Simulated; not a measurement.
# Li4Mn4O12, PBE +U: a self-consistent calculation at fixed positions

Program: an electronic-structure code (development build), plane waves with its own PAW datasets. The cell is a known structure type with other elements put in, at an estimated volume. It was generated, and needn't be a real material.

## Input

Lengths are in Å, energies in eV and positions fractional. Keys for the starting density, mixing and convergence are left out.

```yaml
crystal:
  lattice:
    - [2.58715909, 4.48109129, 0.0]
    - [7.76147726, -4.48109129, 0.0]
    - [0.0, -2.98739153, 4.53451466]
  atoms:
    - { symbol: Li, position: [0.4143, 0.8619, 0.8286] }
    - { symbol: Li, position: [0.9143, 0.3619, 0.8286] }
    - { symbol: Li, position: [0.1643, 0.6119, 0.3286] }
    - { symbol: Li, position: [0.6643, 0.1119, 0.3286] }
    - { symbol: Mn, position: [0.01395, 0.99535, 0.0279] }
    - { symbol: Mn, position: [0.51395, 0.49535, 0.0279] }
    - { symbol: Mn, position: [0.26395, 0.24535, 0.5279] }
    - { symbol: Mn, position: [0.76395, 0.74535, 0.5279] }
    - { symbol: O, position: [0.31825, 0.82195, 0.2499] }
    - { symbol: O, position: [0.81825, 0.32195, 0.2499] }
    - { symbol: O, position: [0.3237, 0.4299, 0.2499] }
    - { symbol: O, position: [0.8237, 0.9299, 0.2499] }
    - { symbol: O, position: [0.2329, 0.1232, 0.2499] }
    - { symbol: O, position: [0.7329, 0.6232, 0.2499] }
    - { symbol: O, position: [0.18165, 0.07195, 0.7499] }
    - { symbol: O, position: [0.68165, 0.57195, 0.7499] }
    - { symbol: O, position: [0.1762, 0.6799, 0.7499] }
    - { symbol: O, position: [0.6762, 0.1799, 0.7499] }
    - { symbol: O, position: [0.267, 0.3732, 0.7499] }
    - { symbol: O, position: [0.767, 0.8732, 0.7499] }
kpoints:
  mp_grid: { grid: [4, 2, 4], shift: [0.0, 0.5, 0.0] }
magnetization:
  spin_polarized: true
scf:
  occupations: { method: fermi_dirac }
hamiltonian:
  pseudopotentials: { kind: paw }
  xc: pbe
  hubbard:
    projectors: all-electron-ortho-atomic
    sites: [{ species: Mn, l: d, u_eff: 1.98 }]
basis:
  ecutwfc: 420
```

## Result

- Free energy: -23216.8497 eV per cell, -1160.8425 eV per atom (its zero depends on the PAW datasets)
- Energy extrapolated to zero smearing: -23216.6604 eV per cell
- Valence electrons: 144
- k-points at the start of the run: 10
- Spin: collinear
- Total spin moment of the cell: about 8.0 μB

Electrons near each atom are the smooth valence density's integral over a sphere (radii in Å: Li 1.40, Mn 1.40, O 0.95). The spheres may overlap, only waves up to 11 Å⁻¹ are summed, and the values aren't ionic charges. The spin moments are the program's own, from other spheres that don't overlap.

| Atom | Electrons | Spin moment, μB |
|---|---|---|
| Li 1 | 2.98 | 0.00 |
| Li 2 | 2.98 | 0.00 |
| Li 3 | 2.98 | 0.00 |
| Li 4 | 2.98 | 0.00 |
| Mn 5 | 15.28 | 2.55 |
| Mn 6 | 15.28 | 2.55 |
| Mn 7 | 15.28 | 2.55 |
| Mn 8 | 15.28 | 2.55 |
| O 9 | 5.57 | -0.29 |
| O 10 | 5.57 | -0.29 |
| O 11 | 5.57 | -0.29 |
| O 12 | 5.57 | -0.29 |
| O 13 | 5.57 | -0.29 |
| O 14 | 5.57 | -0.29 |
| O 15 | 5.57 | -0.29 |
| O 16 | 5.57 | -0.29 |
| O 17 | 5.57 | -0.29 |
| O 18 | 5.57 | -0.29 |
| O 19 | 5.57 | -0.29 |
| O 20 | 5.57 | -0.29 |

Long-wave Fourier components of the smooth valence density, as its integral over the cell times exp(-iG·r), in electrons:

| h k l | d, Å | Re | Im |
|---|---|---|---|
| 1 -1 0 | 3.742 | 48.3 | -3.47 |
| 1 1 -1 | 3.742 | 48.3 | 3.47 |
| 0 2 1 | 3.742 | 48.3 | -3.47 |
| 0 2 -1 | 2.709 | 33.4 | 13.9 |
| 1 -1 -2 | 2.709 | 33.4 | 13.9 |
| 1 1 1 | 2.709 | 33.4 | -13.9 |
| 2 0 -1 | 2.587 | 22.3 | 0.00 |
| 1 -3 -1 | 2.587 | 22.3 | 0.00 |
| 1 3 0 | 2.587 | 22.3 | 0.00 |
| 0 0 2 | 2.267 | -14.2 | -6.28 |
| 1 3 -1 | 2.247 | -30.8 | 0.04 |
| 1 -3 0 | 2.247 | 30.8 | 0.04 |
| 2 0 0 | 2.247 | -30.8 | -0.04 |
| 2 0 -2 | 2.247 | 30.8 | -0.04 |

This state isn't known to be the ground state.
